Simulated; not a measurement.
# CsCdN3O6, a composed functional: a self-consistent calculation at fixed positions

Program: an electronic-structure code (development build), plane waves with its own PAW datasets. The cell is a slab in vacuum. It was generated, and needn't be a real material.

## Input

Lengths are in Å, energies in eV and positions fractional. Keys for the starting density, mixing and convergence are left out.

```yaml
crystal:
  lattice:
    - [7.511189, 0.0, 0.0]
    - [3.741882, 6.560603, 0.0]
    - [0.0, 0.0, 19.29336447]
  atoms:
    - { symbol: Cs, position: [0.046915, 0.045283, 0.44251902] }
    - { symbol: Cd, position: [0.720582, 0.7062, 0.5200537] }
    - { symbol: "N", position: [0.042189, 0.540387, 0.44056598] }
    - { symbol: "N", position: [0.54929, 0.042264, 0.44279902] }
    - { symbol: "N", position: [0.547177, 0.544277, 0.44247107] }
    - { symbol: O, position: [0.138267, 0.365706, 0.48557184] }
    - { symbol: O, position: [0.308145, 0.041106, 0.558717] }
    - { symbol: O, position: [0.810149, 0.275807, 0.55943402] }
    - { symbol: O, position: [0.644404, 0.124925, 0.48480377] }
    - { symbol: O, position: [0.380674, 0.624641, 0.48679317] }
    - { symbol: O, position: [0.06216, 0.78542, 0.55942242] }
kpoints:
  mp_grid: { grid: [3, 3, 1], shift: [0.0, 0.0, 0.0] }
magnetization:
  spin_polarized: false
scf:
  occupations: { method: fermi_dirac, width: 0.0825 }
  lower_state_search: "off"
hamiltonian:
  pseudopotentials: { kind: paw }
  xc: { exchange: r2scan, correlation: pbe }
efield:
  axis: 3
  dipole_correction: true
  amplitude: -0.112
basis:
  ecutwfc: 500
```

## Result

- Free energy: -18486.0351 eV per cell, -1680.5486 eV per atom (its zero depends on the PAW datasets)
- Energy extrapolated to zero smearing: -18485.7965 eV per cell
- Valence electrons: 80
- k-points at the start of the run: 5
- Spin: not polarised

Electrons near each atom are the smooth valence density's integral over a sphere (radii in Å: Cs 1.40, Cd 1.40, N 1.02, O 0.95). The spheres may overlap, only waves up to 11 Å⁻¹ are summed, and the values aren't ionic charges.

| Atom | Electrons |
|---|---|
| Cs 1 | 6.71 |
| Cd 2 | 18.27 |
| N 3 | 4.55 |
| N 4 | 4.58 |
| N 5 | 4.66 |
| O 6 | 5.48 |
| O 7 | 5.20 |
| O 8 | 5.20 |
| O 9 | 5.52 |
| O 10 | 5.55 |
| O 11 | 5.20 |

Long-wave Fourier components of the smooth valence density, as its integral over the cell times exp(-iG·r), in electrons:

| h k l | d, Å | Re | Im |
|---|---|---|---|
| 0 0 1 | 19.293 | -76.0 | -0.72 |
| 0 0 2 | 9.647 | 65.1 | 0.98 |
| 0 1 0 | 6.561 | -0.45 | 10.6 |
| 1 0 0 | 6.524 | 0.49 | 11.1 |
| 1 1 0 | 6.513 | -8.63 | -6.79 |
| 0 0 3 | 6.431 | -49.6 | -0.54 |
| 0 1 1 | 6.211 | -1.18 | -9.45 |
| 0 1 -1 | 6.211 | 3.15 | -11.8 |
| 1 0 1 | 6.181 | -1.69 | -9.99 |
| 1 0 -1 | 6.181 | 1.86 | -12.2 |
| 1 1 1 | 6.171 | 11.0 | 5.68 |
| 1 1 -1 | 6.171 | 6.88 | 7.06 |
| 0 1 2 | 5.425 | 1.78 | 8.24 |
| 0 1 -2 | 5.425 | -6.60 | 12.7 |

This state isn't known to be the ground state.
